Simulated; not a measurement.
# Ba2H2Br2, PBE: a self-consistent calculation at fixed positions

Program: an electronic-structure code (development build), plane waves with its own PAW datasets. The cell is a known structure type with other elements put in, at an estimated volume. It was generated, and needn't be a real material.

## Input

Lengths are in Å, energies in eV and positions fractional. Keys for the starting density, mixing and convergence are left out.

```yaml
crystal:
  lattice:
    - [4.291717, 0.0, 0.0]
    - [0.0, 4.291717, 0.0]
    - [0.0, 0.0, 7.286498]
  atoms:
    - { symbol: Ba, position: [0.0, 0.5, 0.199] }
    - { symbol: Ba, position: [0.5, 0.0, 0.801] }
    - { symbol: H, position: [0.0, 0.0, 0.0] }
    - { symbol: H, position: [0.5, 0.5, 0.0] }
    - { symbol: Br, position: [0.0, 0.5, 0.66] }
    - { symbol: Br, position: [0.5, 0.0, 0.34] }
kpoints:
  mp_grid: { grid: [4, 4, 3], shift: [0.5, 0.5, 0.0] }
magnetization:
  spin_polarized: false
scf:
  occupations: { method: cold, width: 0.181 }
  lower_state_search: "off"
hamiltonian:
  pseudopotentials: { kind: paw }
  xc: pbe
basis:
  ecutwfc: 420
```

## Result

- Free energy: -17505.4854 eV per cell, -2917.5809 eV per atom (its zero depends on the PAW datasets)
- Energy extrapolated to zero smearing: -17505.4854 eV per cell
- Valence electrons: 36
- k-points at the start of the run: 6
- Spin: not polarised

Electrons near each atom are the smooth valence density's integral over a sphere (radii in Å: Ba 1.40, H 0.66, Br 1.40). The spheres may overlap, only waves up to 11 Å⁻¹ are summed, and the values aren't ionic charges.

| Atom | Electrons |
|---|---|
| Ba 1 | 7.40 |
| Ba 2 | 7.40 |
| H 3 | 0.66 |
| H 4 | 0.66 |
| Br 5 | 6.17 |
| Br 6 | 6.17 |

Long-wave Fourier components of the smooth valence density, as its integral over the cell times exp(-iG·r), in electrons:

| h k l | d, Å | Re | Im |
|---|---|---|---|
| 0 0 1 | 7.287 | 0.63 | 0.00 |
| 0 1 1 | 3.698 | 0.00 | 2.32 |
| 0 1 -1 | 3.698 | 0.00 | -2.32 |
| 1 0 1 | 3.698 | 0.00 | -2.32 |
| 1 0 -1 | 3.698 | 0.00 | 2.32 |
| 0 0 2 | 3.643 | -8.93 | 0.00 |
| 1 1 0 | 3.035 | -11.3 | 0.00 |
| 1 -1 0 | 3.035 | -11.3 | 0.00 |
| 1 1 1 | 2.801 | 2.41 | 0.00 |
| 1 1 -1 | 2.801 | 2.41 | 0.00 |
| 1 -1 1 | 2.801 | 2.41 | 0.00 |
| 1 -1 -1 | 2.801 | 2.41 | 0.00 |
| 0 1 2 | 2.777 | 0.00 | 7.98 |
| 0 1 -2 | 2.777 | 0.00 | -7.98 |

This state isn't known to be the ground state.
